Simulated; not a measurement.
# B8W4, PBE: a self-consistent calculation at fixed positions

Program: an electronic-structure code (development build), plane waves with its own PAW datasets. The cell is strained, with displaced atoms. It was generated, and needn't be a real material.

## Input

Lengths are in Å, energies in eV and positions fractional. Keys for the starting density, mixing and convergence are left out.

```yaml
crystal:
  lattice:
    - [1.539591, 2.657018, -0.048994]
    - [-1.391703, 2.571635, -0.010477]
    - [-0.179199, -0.159749, 13.889002]
  atoms:
    - { symbol: B, position: [0.308238, 0.350929, 0.985126] }
    - { symbol: B, position: [0.67852, 0.640246, 0.465736] }
    - { symbol: B, position: [0.370743, 0.290972, 0.537892] }
    - { symbol: B, position: [0.663743, 0.697211, 0.018168] }
    - { symbol: B, position: [0.257383, 0.362744, 0.750389] }
    - { symbol: B, position: [0.674558, 0.70396, 0.249953] }
    - { symbol: B, position: [0.030757, 0.967375, 0.244254] }
    - { symbol: B, position: [0.056315, 0.987398, 0.745034] }
    - { symbol: W, position: [0.317821, 0.297453, 0.130537] }
    - { symbol: W, position: [0.707771, 0.63302, 0.632491] }
    - { symbol: W, position: [0.355384, 0.320713, 0.351243] }
    - { symbol: W, position: [0.640429, 0.667151, 0.866984] }
kpoints:
  mp_grid: { grid: [7, 7, 2], shift: [0.5, 0.0, 0.0] }
magnetization:
  spin_polarized: false
scf:
  occupations: { method: fermi_dirac }
  lower_state_search: "off"
hamiltonian:
  pseudopotentials: { kind: paw }
  xc: pbe
basis:
  ecutwfc: 420
```

## Result

- Free energy: -42787.0473 eV per cell, -3565.5873 eV per atom (its zero depends on the PAW datasets)
- Energy extrapolated to zero smearing: -42786.9938 eV per cell
- Valence electrons: 80
- k-points at the start of the run: 50
- Spin: not polarised

Electrons near each atom are the smooth valence density's integral over a sphere (radii in Å: B 1.15, W 1.40). The spheres may overlap, only waves up to 11 Å⁻¹ are summed, and the values aren't ionic charges.

| Atom | Electrons |
|---|---|
| B 1 | 3.60 |
| B 2 | 3.04 |
| B 3 | 3.29 |
| B 4 | 3.62 |
| B 5 | 3.90 |
| B 6 | 3.94 |
| B 7 | 3.87 |
| B 8 | 3.89 |
| W 9 | 13.15 |
| W 10 | 13.19 |
| W 11 | 13.13 |
| W 12 | 12.94 |

Long-wave Fourier components of the smooth valence density, as its integral over the cell times exp(-iG·r), in electrons:

| h k l | d, Å | Re | Im |
|---|---|---|---|
| 0 0 1 | 13.883 | 1.30 | -0.73 |
| 0 0 2 | 6.941 | -7.36 | -1.08 |
| 0 0 3 | 4.628 | 2.46 | 2.43 |
| 0 0 4 | 3.471 | -20.2 | -3.58 |
| 0 0 5 | 2.777 | -2.26 | 0.72 |
| 1 0 0 | 2.618 | -12.5 | -0.49 |
| 1 1 0 | 2.611 | -14.8 | -1.64 |
| 1 0 -1 | 2.588 | 12.0 | -3.26 |
| 1 1 -1 | 2.576 | -14.6 | -2.15 |
| 1 0 1 | 2.557 | -13.4 | -0.78 |
| 1 1 1 | 2.556 | 12.3 | 0.75 |
| 0 1 0 | 2.493 | -11.5 | -0.98 |
| 1 0 -2 | 2.477 | -1.55 | 4.64 |
| 1 1 -2 | 2.461 | -0.76 | -3.35 |

This state isn't known to be the ground state.
